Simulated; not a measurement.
# Bi2PrClTe4, PBE: a self-consistent calculation at fixed positions

Program: an electronic-structure code (development build), plane waves with its own PAW datasets. The cell is a known structure type with other elements put in, at an estimated volume. It was generated, and needn't be a real material.

## Input

Lengths are in Å, energies in eV and positions fractional. Keys for the starting density, mixing and convergence are left out.

```yaml
crystal:
  lattice:
    - [4.627166, 0.0, 0.0]
    - [0.0, 4.627166, 0.0]
    - [0.0, 0.0, 10.84784]
  atoms:
    - { symbol: Bi, position: [0.5, 0.5, 0.7234] }
    - { symbol: Bi, position: [0.5, 0.5, 0.2766] }
    - { symbol: Pr, position: [0.0, 0.0, 0.0] }
    - { symbol: Cl, position: [0.0, 0.0, 0.5] }
    - { symbol: Te, position: [0.5, 0.0, 0.84] }
    - { symbol: Te, position: [0.0, 0.5, 0.84] }
    - { symbol: Te, position: [0.5, 0.0, 0.16] }
    - { symbol: Te, position: [0.0, 0.5, 0.16] }
kpoints:
  mp_grid: { grid: [4, 4, 2], shift: [0.5, 0.5, 0.5] }
magnetization:
  spin_polarized: false
scf:
  occupations: { method: fermi_dirac }
  lower_state_search: "off"
hamiltonian:
  pseudopotentials: { kind: paw }
  xc: pbe
basis:
  ecutwfc: 420
```

## Result

- Free energy: -60722.0892 eV per cell, -7590.2612 eV per atom (its zero depends on the PAW datasets)
- Energy extrapolated to zero smearing: -60721.8899 eV per cell
- Valence electrons: 114
- k-points at the start of the run: 3
- Spin: not polarised

Electrons near each atom are the smooth valence density's integral over a sphere (radii in Å: Bi 1.40, Pr 1.40, Cl 1.28, Te 1.40). The spheres may overlap, only waves up to 11 Å⁻¹ are summed, and the values aren't ionic charges.

| Atom | Electrons |
|---|---|
| Bi 1 | 13.13 |
| Bi 2 | 13.13 |
| Pr 3 | 10.86 |
| Cl 4 | 6.10 |
| Te 5 | 14.53 |
| Te 6 | 14.53 |
| Te 7 | 14.53 |
| Te 8 | 14.53 |

Long-wave Fourier components of the smooth valence density, as its integral over the cell times exp(-iG·r), in electrons:

| h k l | d, Å | Re | Im |
|---|---|---|---|
| 0 0 1 | 10.848 | 33.2 | 0.00 |
| 0 0 2 | 5.424 | -29.3 | 0.00 |
| 0 1 0 | 4.627 | -7.70 | 0.00 |
| 1 0 0 | 4.627 | -7.70 | 0.00 |
| 0 1 1 | 4.256 | 6.67 | 0.00 |
| 0 1 -1 | 4.256 | 6.67 | 0.00 |
| 1 0 1 | 4.256 | 6.67 | 0.00 |
| 1 0 -1 | 4.256 | 6.67 | 0.00 |
| 0 0 3 | 3.616 | -31.8 | 0.00 |
| 0 1 2 | 3.520 | 28.6 | 0.00 |
| 0 1 -2 | 3.520 | 28.6 | 0.00 |
| 1 0 2 | 3.520 | 28.6 | 0.00 |
| 1 0 -2 | 3.520 | 28.6 | 0.00 |
| 1 1 0 | 3.272 | -13.0 | 0.00 |

This state isn't known to be the ground state.
